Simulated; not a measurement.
# Pt10Se6, PBE: a self-consistent calculation at fixed positions

Program: an electronic-structure code (development build), plane waves with its own PAW datasets. The cell is a known structure type with other elements put in, then strained and with its atoms displaced. It was generated, and needn't be a real material.

## Input

Lengths are in Å, energies in eV and positions fractional. Keys for the starting density, mixing and convergence are left out.

```yaml
crystal:
  lattice:
    - [-0.06312, 5.860043, -0.007992]
    - [5.959063, -2.999553, 4.330175]
    - [5.91244, 2.872489, -4.352294]
  atoms:
    - { symbol: Pt, position: [0.288298, 0.447035, 0.004947] }
    - { symbol: Pt, position: [0.259351, 0.987478, 0.50472] }
    - { symbol: Pt, position: [0.782279, 0.519161, 0.988731] }
    - { symbol: Pt, position: [0.717252, 0.993872, 0.516774] }
    - { symbol: Pt, position: [0.804264, 0.134723, 0.084608] }
    - { symbol: Pt, position: [0.225406, 0.87233, 0.894457] }
    - { symbol: Pt, position: [0.781579, 0.615617, 0.600727] }
    - { symbol: Pt, position: [0.217991, 0.385742, 0.393777] }
    - { symbol: Se, position: [0.288056, 0.25667, 0.775162] }
    - { symbol: Se, position: [0.832934, 0.764097, 0.243712] }
    - { symbol: Pt, position: [0.337356, 0.780288, 0.181818] }
    - { symbol: Pt, position: [0.717197, 0.208851, 0.712487] }
    - { symbol: Se, position: [0.252554, 0.090739, 0.147708] }
    - { symbol: Se, position: [0.695379, 0.851208, 0.887585] }
    - { symbol: Se, position: [0.137843, 0.613428, 0.691821] }
    - { symbol: Se, position: [0.768398, 0.344584, 0.334748] }
kpoints:
  mp_grid: { grid: [4, 3, 3], shift: [0.0, 0.0, 0.5] }
magnetization:
  spin_polarized: false
scf:
  occupations: { method: fermi_dirac }
  lower_state_search: "off"
hamiltonian:
  pseudopotentials: { kind: paw }
  xc: pbe
basis:
  ecutwfc: 420
```

## Result

- Free energy: -158038.2247 eV per cell, -9877.3890 eV per atom (its zero depends on the PAW datasets)
- Energy extrapolated to zero smearing: -158038.0230 eV per cell
- Valence electrons: 276
- k-points at the start of the run: 19
- Spin: not polarised

Electrons near each atom are the smooth valence density's integral over a sphere (radii in Å: Pt 1.40, Se 1.40). The spheres may overlap, only waves up to 11 Å⁻¹ are summed, and the values aren't ionic charges.

| Atom | Electrons |
|---|---|
| Pt 1 | 16.89 |
| Pt 2 | 16.72 |
| Pt 3 | 16.96 |
| Pt 4 | 16.87 |
| Pt 5 | 16.80 |
| Pt 6 | 16.93 |
| Pt 7 | 16.79 |
| Pt 8 | 16.69 |
| Se 9 | 14.94 |
| Se 10 | 14.88 |
| Pt 11 | 16.98 |
| Pt 12 | 16.96 |
| Se 13 | 14.85 |
| Se 14 | 15.00 |
| Se 15 | 15.10 |
| Se 16 | 14.78 |

Long-wave Fourier components of the smooth valence density, as its integral over the cell times exp(-iG·r), in electrons:

| h k l | d, Å | Re | Im |
|---|---|---|---|
| 0 0 1 | 7.016 | 14.0 | 3.85 |
| 0 1 0 | 6.991 | 8.30 | -0.35 |
| 0 1 1 | 5.935 | -4.86 | 3.79 |
| 1 -1 0 | 5.299 | -13.1 | -8.03 |
| 1 0 1 | 5.210 | -8.50 | -14.3 |
| 1 -1 1 | 4.862 | 14.2 | -1.14 |
| 1 0 0 | 4.849 | 6.98 | 1.94 |
| 0 1 -1 | 4.337 | -1.44 | 11.9 |
| 1 -1 -1 | 3.792 | 2.00 | 10.5 |
| 1 -2 0 | 3.790 | -24.8 | 3.07 |
| 1 0 2 | 3.732 | 5.11 | 2.47 |
| 1 1 1 | 3.719 | -7.82 | -17.2 |
| 0 1 2 | 3.605 | 10.3 | -7.88 |
| 0 2 1 | 3.595 | 7.48 | 7.39 |

This state isn't known to be the ground state.
